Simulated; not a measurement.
# S2Cu2Pr2O2, PBE: a self-consistent calculation at fixed positions

Program: an electronic-structure code (development build), plane waves with its own PAW datasets. The cell is disordered. It was generated, and needn't be a real material.

## Input

Lengths are in Å, energies in eV and positions fractional. Keys for the starting density, mixing and convergence are left out.

```yaml
crystal:
  lattice:
    - [4.921733, 1.087093, -0.761812]
    - [-0.570387, 5.79186, 0.211731]
    - [0.195779, -0.871688, 4.783683]
  atoms:
    - { symbol: S, position: [0.154189, 0.575805, 0.569696] }
    - { symbol: S, position: [0.07529, 0.224978, 0.344404] }
    - { symbol: Cu, position: [0.45678, 0.940134, 0.728147] }
    - { symbol: Cu, position: [0.868465, 0.316087, 0.753135] }
    - { symbol: Pr, position: [0.531018, 0.383706, 0.208075] }
    - { symbol: Pr, position: [0.971537, 0.779903, 0.077069] }
    - { symbol: O, position: [0.997355, 0.961244, 0.607281] }
    - { symbol: O, position: [0.762696, 0.697492, 0.56011] }
kpoints:
  mp_grid: { grid: [4, 3, 4], shift: [0.5, 0.0, 0.5] }
magnetization:
  spin_polarized: false
scf:
  occupations: { method: fermi_dirac }
  lower_state_search: "off"
hamiltonian:
  pseudopotentials: { kind: paw }
  xc: pbe
basis:
  ecutwfc: 420
```

## Result

- Free energy: -30055.3304 eV per cell, -3756.9163 eV per atom (its zero depends on the PAW datasets)
- Energy extrapolated to zero smearing: -30054.8935 eV per cell
- Valence electrons: 88
- k-points at the start of the run: 24
- Spin: not polarised

Electrons near each atom are the smooth valence density's integral over a sphere (radii in Å: S 1.32, Cu 1.40, Pr 1.40, O 0.95). The spheres may overlap, only waves up to 11 Å⁻¹ are summed, and the values aren't ionic charges.

| Atom | Electrons |
|---|---|
| S 1 | 5.52 |
| S 2 | 5.51 |
| Cu 3 | 18.24 |
| Cu 4 | 18.54 |
| Pr 5 | 10.45 |
| Pr 6 | 10.45 |
| O 7 | 5.50 |
| O 8 | 5.54 |

Long-wave Fourier components of the smooth valence density, as its integral over the cell times exp(-iG·r), in electrons:

| h k l | d, Å | Re | Im |
|---|---|---|---|
| 0 1 0 | 5.736 | 3.77 | -2.40 |
| 1 0 0 | 5.021 | 7.38 | 11.3 |
| 0 0 1 | 4.772 | -7.13 | 24.5 |
| 1 1 0 | 3.965 | -1.30 | -12.7 |
| 0 1 -1 | 3.933 | -3.13 | -14.5 |
| 1 0 -1 | 3.712 | 6.65 | 0.62 |
| 1 -1 0 | 3.616 | -15.4 | -4.22 |
| 0 1 1 | 3.451 | -0.50 | 11.8 |
| 1 1 -1 | 3.393 | -20.6 | 16.2 |
| 1 0 1 | 3.251 | -8.14 | 0.97 |
| 1 -1 -1 | 2.898 | 8.21 | 24.2 |
| 0 2 0 | 2.868 | -3.90 | 24.1 |
| 1 -1 1 | 2.866 | -11.9 | -34.8 |
| 1 1 1 | 2.793 | 27.0 | -2.91 |

This state isn't known to be the ground state.
